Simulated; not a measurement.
# H4La4S4Rb2, BLYP: a self-consistent calculation at fixed positions

Program: an electronic-structure code (development build), plane waves with its own PAW datasets. The cell is a stack of two films. It was generated, and needn't be a real material.

## Input

Lengths are in Å, energies in eV and positions fractional. Keys for the starting density, mixing and convergence are left out.

```yaml
crystal:
  lattice:
    - [4.238918, 0.021742, -0.152472]
    - [2.100628, -3.600482, -0.15431]
    - [-0.837531, 0.495206, 22.548734]
  atoms:
    - { symbol: H, position: [0.769345, 0.640069, 0.095223] }
    - { symbol: H, position: [0.17266, 0.923789, 0.232087] }
    - { symbol: H, position: [0.121318, 0.965209, 0.030872] }
    - { symbol: H, position: [0.458399, 0.325016, 0.17091] }
    - { symbol: La, position: [0.374817, 0.301331, 0.079155] }
    - { symbol: La, position: [0.701701, 0.627987, 0.209636] }
    - { symbol: La, position: [0.180548, 0.585875, 0.49747] }
    - { symbol: La, position: [0.615283, 0.847511, 0.866597] }
    - { symbol: S, position: [0.552805, 0.898962, 0.575175] }
    - { symbol: S, position: [0.931741, 0.268302, 0.930979] }
    - { symbol: S, position: [0.872945, 0.245679, 0.425867] }
    - { symbol: S, position: [0.195232, 0.577934, 0.791562] }
    - { symbol: Rb, position: [0.563969, 0.859957, 0.335894] }
    - { symbol: Rb, position: [0.887882, 0.247547, 0.684922] }
kpoints:
  mp_grid: { grid: [5, 5, 1], shift: [0.0, 0.5, 0.5] }
magnetization:
  spin_polarized: false
scf:
  occupations: { method: cold, width: 0.0356 }
  lower_state_search: "off"
hamiltonian:
  pseudopotentials: { kind: paw }
  xc: blyp
basis:
  ecutwfc: 420
```

## Result

- Free energy: -35340.4397 eV per cell, -2524.3171 eV per atom (its zero depends on the PAW datasets)
- Energy extrapolated to zero smearing: -35340.4391 eV per cell
- Valence electrons: 90
- k-points at the start of the run: 13
- Spin: not polarised

Electrons near each atom are the smooth valence density's integral over a sphere (radii in Å: H 0.66, La 1.40, S 1.32, Rb 1.40). The spheres may overlap, only waves up to 11 Å⁻¹ are summed, and the values aren't ionic charges.

| Atom | Electrons |
|---|---|
| H 1 | 0.69 |
| H 2 | 0.69 |
| H 3 | 0.63 |
| H 4 | 0.74 |
| La 5 | 8.16 |
| La 6 | 8.30 |
| La 7 | 8.16 |
| La 8 | 8.23 |
| S 9 | 5.31 |
| S 10 | 5.40 |
| S 11 | 5.43 |
| S 12 | 5.37 |
| Rb 13 | 7.55 |
| Rb 14 | 7.46 |

Long-wave Fourier components of the smooth valence density, as its integral over the cell times exp(-iG·r), in electrons:

| h k l | d, Å | Re | Im |
|---|---|---|---|
| 0 0 1 | 22.488 | -0.68 | -1.50 |
| 0 0 2 | 11.244 | 1.23 | 3.11 |
| 0 0 3 | 7.496 | -11.9 | 0.43 |
| 0 0 4 | 5.622 | -3.91 | 0.12 |
| 0 0 5 | 4.497 | -8.21 | -5.80 |
| 0 0 6 | 3.748 | 0.09 | -10.2 |
| 1 0 0 | 3.670 | -3.86 | 6.50 |
| 1 0 -1 | 3.646 | -4.94 | -8.28 |
| 1 1 -1 | 3.632 | -1.07 | -4.19 |
| 1 1 0 | 3.629 | -8.75 | -6.15 |
| 0 1 0 | 3.609 | -3.32 | 1.88 |
| 1 0 1 | 3.599 | -1.58 | 7.72 |
| 0 1 -1 | 3.588 | -4.78 | -5.70 |
| 1 1 -2 | 3.543 | -2.56 | 9.93 |

This state isn't known to be the ground state.
